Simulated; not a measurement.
# Zn2CuAs2O8, a composed functional: a self-consistent calculation at fixed positions

Program: an electronic-structure code (development build), plane waves with its own PAW datasets. The cell is disordered. It was generated, and needn't be a real material.

## Input

Lengths are in Å, energies in eV and positions fractional. Keys for the starting density, mixing and convergence are left out.

```yaml
crystal:
  lattice:
    - [4.898215, -0.784406, -0.7726]
    - [0.22545, 5.669837, -0.959681]
    - [0.166582, -0.141042, 5.964024]
  atoms:
    - { symbol: Zn, position: [0.648062, 0.164105, 0.733211] }
    - { symbol: Zn, position: [0.891533, 0.77171, 0.788693] }
    - { symbol: Cu, position: [0.183212, 0.380557, 0.781263] }
    - { symbol: As, position: [0.154285, 0.943699, 0.455207] }
    - { symbol: As, position: [0.627172, 0.092273, 0.259941] }
    - { symbol: O, position: [0.809359, 0.728377, 0.164731] }
    - { symbol: O, position: [0.520678, 0.440326, 0.127049] }
    - { symbol: O, position: [0.65895, 0.492115, 0.459568] }
    - { symbol: O, position: [0.355532, 0.921246, 0.9064] }
    - { symbol: O, position: [0.169277, 0.192098, 0.181998] }
    - { symbol: O, position: [0.240845, 0.542323, 0.319158] }
    - { symbol: O, position: [0.424928, 0.695674, 0.632111] }
    - { symbol: O, position: [0.899995, 0.398849, 0.090719] }
kpoints:
  mp_grid: { grid: [4, 3, 3], shift: [0.0, 0.0, 0.0] }
magnetization:
  spin_polarized: false
scf:
  occupations: { method: tetrahedron }
  lower_state_search: "off"
hamiltonian:
  pseudopotentials: { kind: paw }
  xc: { exchange: { rpbe: 0.3, b88: 0.7 }, correlation: pbe }
basis:
  ecutwfc: 420
```

## Result

- Free energy: -27537.7960 eV per cell, -2118.2920 eV per atom (its zero depends on the PAW datasets)
- Valence electrons: 121
- k-points at the start of the run: 19
- Spin: not polarised

Electrons near each atom are the smooth valence density's integral over a sphere (radii in Å: Zn 1.40, Cu 1.40, As 1.40, O 0.95). The spheres may overlap, only waves up to 11 Å⁻¹ are summed, and the values aren't ionic charges.

| Atom | Electrons |
|---|---|
| Zn 1 | 10.93 |
| Zn 2 | 10.85 |
| Cu 3 | 17.97 |
| As 4 | 13.59 |
| As 5 | 13.51 |
| O 6 | 5.34 |
| O 7 | 5.26 |
| O 8 | 5.31 |
| O 9 | 5.35 |
| O 10 | 5.31 |
| O 11 | 5.23 |
| O 12 | 5.31 |
| O 13 | 5.28 |

Long-wave Fourier components of the smooth valence density, as its integral over the cell times exp(-iG·r), in electrons:

| h k l | d, Å | Re | Im |
|---|---|---|---|
| 0 0 1 | 5.800 | -1.77 | 5.35 |
| 0 1 0 | 5.613 | 1.18 | -8.99 |
| 1 0 0 | 4.949 | 0.06 | -5.60 |
| 0 1 -1 | 4.516 | -6.25 | -0.32 |
| 1 0 -1 | 4.062 | -6.48 | -1.07 |
| 1 -1 0 | 3.946 | -1.29 | -1.75 |
| 0 1 1 | 3.679 | -9.39 | -13.3 |
| 1 0 1 | 3.524 | 11.4 | 12.4 |
| 1 1 0 | 3.515 | -6.93 | 13.3 |
| 1 1 -1 | 3.366 | -11.3 | 14.1 |
| 1 -1 1 | 3.306 | -10.4 | 7.97 |
| 1 -1 -1 | 3.221 | 9.83 | 4.29 |
| 0 0 2 | 2.900 | -30.6 | 4.02 |
| 0 1 -2 | 2.820 | 6.90 | 8.33 |

This state isn't known to be the ground state.
